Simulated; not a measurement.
# O4Al2Rb2, r2SCAN: a self-consistent calculation at fixed positions

Program: an electronic-structure code (development build), plane waves with its own PAW datasets. The cell is strained, with displaced atoms. It was generated, and needn't be a real material.

## Input

Lengths are in Å, energies in eV and positions fractional. Keys for the starting density, mixing and convergence are left out.

```yaml
crystal:
  lattice:
    - [-0.016284, 4.144351, 4.168851]
    - [4.064679, 0.081829, 4.070738]
    - [4.110531, 4.092089, 0.035978]
  atoms:
    - { symbol: O, position: [0.114509, 0.131543, 0.117787] }
    - { symbol: O, position: [0.62716, 0.125499, 0.12901] }
    - { symbol: O, position: [0.128275, 0.128071, 0.637962] }
    - { symbol: O, position: [0.129834, 0.628245, 0.123346] }
    - { symbol: Al, position: [0.978922, 0.001636, 0.006582] }
    - { symbol: Al, position: [0.248701, 0.248253, 0.249948] }
    - { symbol: Rb, position: [0.510964, 0.504521, 0.505533] }
    - { symbol: Rb, position: [0.759711, 0.746551, 0.731296] }
kpoints:
  mp_grid: { grid: [4, 4, 4], shift: [0.0, 0.5, 0.5] }
magnetization:
  spin_polarized: false
scf:
  occupations: { method: fermi_dirac, width: 0.0582 }
  lower_state_search: "off"
hamiltonian:
  pseudopotentials: { kind: paw }
  xc: r2scan
basis:
  ecutwfc: 500
```

## Result

- Free energy: -9922.4026 eV per cell, -1240.3003 eV per atom (its zero depends on the PAW datasets)
- Energy extrapolated to zero smearing: -9922.4026 eV per cell
- Valence electrons: 48
- k-points at the start of the run: 32
- Spin: not polarised

Electrons near each atom are the smooth valence density's integral over a sphere (radii in Å: O 0.95, Al 1.40, Rb 1.40). The spheres may overlap, only waves up to 11 Å⁻¹ are summed, and the values aren't ionic charges.

| Atom | Electrons |
|---|---|
| O 1 | 5.79 |
| O 2 | 5.84 |
| O 3 | 5.81 |
| O 4 | 5.84 |
| Al 5 | 4.70 |
| Al 6 | 3.87 |
| Rb 7 | 7.45 |
| Rb 8 | 7.46 |

Long-wave Fourier components of the smooth valence density, as the integral over the cell of the density times exp(-iG·r), in electrons:

| h k l | d, Å | Re | Im |
|---|---|---|---|
| 1 0 0 | 4.788 | 3.58 | -2.34 |
| 1 1 1 | 4.763 | 4.62 | 2.86 |
| 0 0 1 | 4.707 | 2.76 | -2.47 |
| 0 1 0 | 4.637 | 2.74 | -3.03 |
| 1 1 0 | 4.100 | 0.26 | -0.25 |
| 0 1 1 | 4.095 | 0.52 | -1.20 |
| 1 0 1 | 4.076 | 1.24 | -0.86 |
| 2 1 1 | 2.939 | 8.66 | -1.96 |
| 1 0 -1 | 2.920 | 8.58 | -1.19 |
| 1 1 2 | 2.900 | 8.58 | 0.10 |
| 1 -1 0 | 2.878 | 8.38 | 0.15 |
| 1 2 1 | 2.875 | 8.35 | -0.88 |
| 0 1 -1 | 2.844 | 8.27 | -0.76 |
| 2 1 0 | 2.502 | -8.74 | -8.34 |

This state isn't known to be the ground state.
